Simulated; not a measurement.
# La2Fe2As2O2, LDA with spin-orbit coupling: a self-consistent calculation at fixed positions

Program: an electronic-structure code (development build), plane waves with its own PAW datasets. The cell matches entry 4107570 of the Crystallography Open Database, at 0.984 times its volume per atom.

## Input

Lengths are in Å, energies in eV and positions fractional. Keys for the starting density, mixing and convergence are left out.

```yaml
crystal:
  lattice:
    - [4.014153, 0.0, 0.0]
    - [0.0, 4.014153, 0.0]
    - [0.0, 0.0, 8.695029]
  atoms:
    - { symbol: La, position: [0.25, 0.25, 0.14154] }
    - { symbol: La, position: [0.75, 0.75, 0.85846] }
    - { symbol: Fe, position: [0.75, 0.25, 0.5] }
    - { symbol: Fe, position: [0.25, 0.75, 0.5] }
    - { symbol: As, position: [0.25, 0.25, 0.6512] }
    - { symbol: As, position: [0.75, 0.75, 0.3488] }
    - { symbol: O, position: [0.75, 0.25, 0.0] }
    - { symbol: O, position: [0.25, 0.75, 0.0] }
kpoints:
  mp_grid: { grid: [5, 5, 2], shift: [0.5, 0.5, 0.0] }
magnetization:
  noncollinear: true
  spin_orbit: true
scf:
  occupations: { method: methfessel_paxton, width: 0.0621 }
hamiltonian:
  pseudopotentials: { kind: paw_fr }
  xc: lda
basis:
  ecutwfc: 420
```

## Result

- Free energy: -31670.6350 eV per cell, -3958.8294 eV per atom (its zero depends on the PAW datasets)
- Energy extrapolated to zero smearing: -31670.6349 eV per cell
- Valence electrons: 96
- k-points at the start of the run: 12
- Spin: spinor wavefunctions, with every site's spin moment under 0.01 μB

Electrons near each atom are the smooth valence density's integral over a sphere (radii in Å: La 1.40, Fe 1.40, As 1.40, O 0.95). The spheres may overlap, only waves up to 11 Å⁻¹ are summed, and the values aren't ionic charges.

| Atom | Electrons |
|---|---|
| La 1 | 8.31 |
| La 2 | 8.31 |
| Fe 3 | 15.82 |
| Fe 4 | 15.82 |
| As 5 | 14.32 |
| As 6 | 14.32 |
| O 7 | 5.70 |
| O 8 | 5.70 |

Long-wave Fourier components of the smooth valence density, as its integral over the cell times exp(-iG·r), in electrons:

| h k l | d, Å | Re | Im |
|---|---|---|---|
| 0 0 1 | 8.695 | -23.4 | 0.00 |
| 0 0 2 | 4.348 | 27.1 | 0.00 |
| 0 1 1 | 3.644 | 10.0 | 0.00 |
| 0 1 -1 | 3.644 | -10.0 | 0.00 |
| 1 0 1 | 3.644 | 10.0 | 0.00 |
| 1 0 -1 | 3.644 | -10.0 | 0.00 |
| 0 1 2 | 2.949 | -26.5 | 0.00 |
| 0 1 -2 | 2.949 | 26.5 | 0.00 |
| 1 0 2 | 2.949 | -26.5 | 0.00 |
| 1 0 -2 | 2.949 | 26.5 | 0.00 |
| 0 0 3 | 2.898 | -1.43 | 0.00 |
| 1 1 0 | 2.838 | 4.14 | 0.00 |
| 1 -1 0 | 2.838 | -4.14 | 0.00 |
| 1 1 1 | 2.698 | -6.38 | 0.00 |

A later search on this cell and these settings reached a lower state, so the state above isn't the ground state.
